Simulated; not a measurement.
# Li8O4, PBE: a self-consistent calculation at fixed positions

Program: an electronic-structure code (development build), plane waves with its own PAW datasets. The cell is strained, with displaced atoms. It was generated, and needn't be a real material.

## Input

Lengths are in Å, energies in eV and positions fractional. Keys for the starting density, mixing and convergence are left out.

```yaml
crystal:
  lattice:
    - [-2.330562, 2.262717, 4.649687]
    - [2.401439, -2.269835, 4.688684]
    - [2.394005, 2.29428, 0.01594]
  atoms:
    - { symbol: Li, position: [0.13283, 0.105183, 0.514332] }
    - { symbol: Li, position: [0.112826, 0.628627, 0.022144] }
    - { symbol: Li, position: [0.635189, 0.109999, 0.001515] }
    - { symbol: Li, position: [0.642872, 0.608899, 0.528266] }
    - { symbol: Li, position: [0.368859, 0.376974, 0.494557] }
    - { symbol: Li, position: [0.372348, 0.890522, 0.011817] }
    - { symbol: Li, position: [0.88322, 0.367607, 0.016768] }
    - { symbol: Li, position: [0.888579, 0.848322, 0.527608] }
    - { symbol: O, position: [0.261809, 0.235657, 0.993806] }
    - { symbol: O, position: [0.247924, 0.738217, 0.500291] }
    - { symbol: O, position: [0.737487, 0.253009, 0.528931] }
    - { symbol: O, position: [0.759336, 0.752174, 0.017661] }
kpoints:
  mp_grid: { grid: [4, 4, 5], shift: [0.5, 0.0, 0.0] }
magnetization:
  spin_polarized: false
scf:
  occupations: { method: fermi_dirac }
  lower_state_search: "off"
hamiltonian:
  pseudopotentials: { kind: paw }
  xc: pbe
basis:
  ecutwfc: 420
```

## Result

- Free energy: -3919.0699 eV per cell, -326.5892 eV per atom (its zero depends on the PAW datasets)
- Energy extrapolated to zero smearing: -3919.0699 eV per cell
- Valence electrons: 48
- k-points at the start of the run: 40
- Spin: not polarised

Electrons near each atom are the smooth valence density's integral over a sphere (radii in Å: Li 1.40, O 0.95). The spheres may overlap, only waves up to 11 Å⁻¹ are summed, and the values aren't ionic charges.

| Atom | Electrons |
|---|---|
| Li 1 | 3.53 |
| Li 2 | 3.78 |
| Li 3 | 3.79 |
| Li 4 | 3.57 |
| Li 5 | 3.74 |
| Li 6 | 3.67 |
| Li 7 | 3.49 |
| Li 8 | 3.80 |
| O 9 | 5.70 |
| O 10 | 5.70 |
| O 11 | 5.69 |
| O 12 | 5.72 |

Long-wave Fourier components of the smooth valence density, as its integral over the cell times exp(-iG·r), in electrons:

| h k l | d, Å | Re | Im |
|---|---|---|---|
| 0 1 0 | 5.389 | 0.20 | 0.27 |
| 1 0 0 | 5.331 | 0.20 | -0.01 |
| 1 1 0 | 4.669 | -0.48 | 1.16 |
| 0 0 1 | 3.313 | 0.09 | 0.71 |
| 1 -1 0 | 3.273 | -0.11 | -2.29 |
| 0 1 1 | 2.875 | 2.66 | -0.04 |
| 1 0 -1 | 2.852 | 0.87 | 0.44 |
| 1 2 0 | 2.824 | -1.95 | -0.67 |
| 2 1 0 | 2.799 | -0.43 | 0.10 |
| 1 0 1 | 2.777 | -0.41 | 0.16 |
| 0 1 -1 | 2.773 | 0.26 | -0.59 |
| 1 1 1 | 2.714 | -17.1 | 0.70 |
| 0 2 0 | 2.695 | -16.3 | -1.13 |
| 1 1 -1 | 2.690 | -17.3 | -1.48 |

This state isn't known to be the ground state.
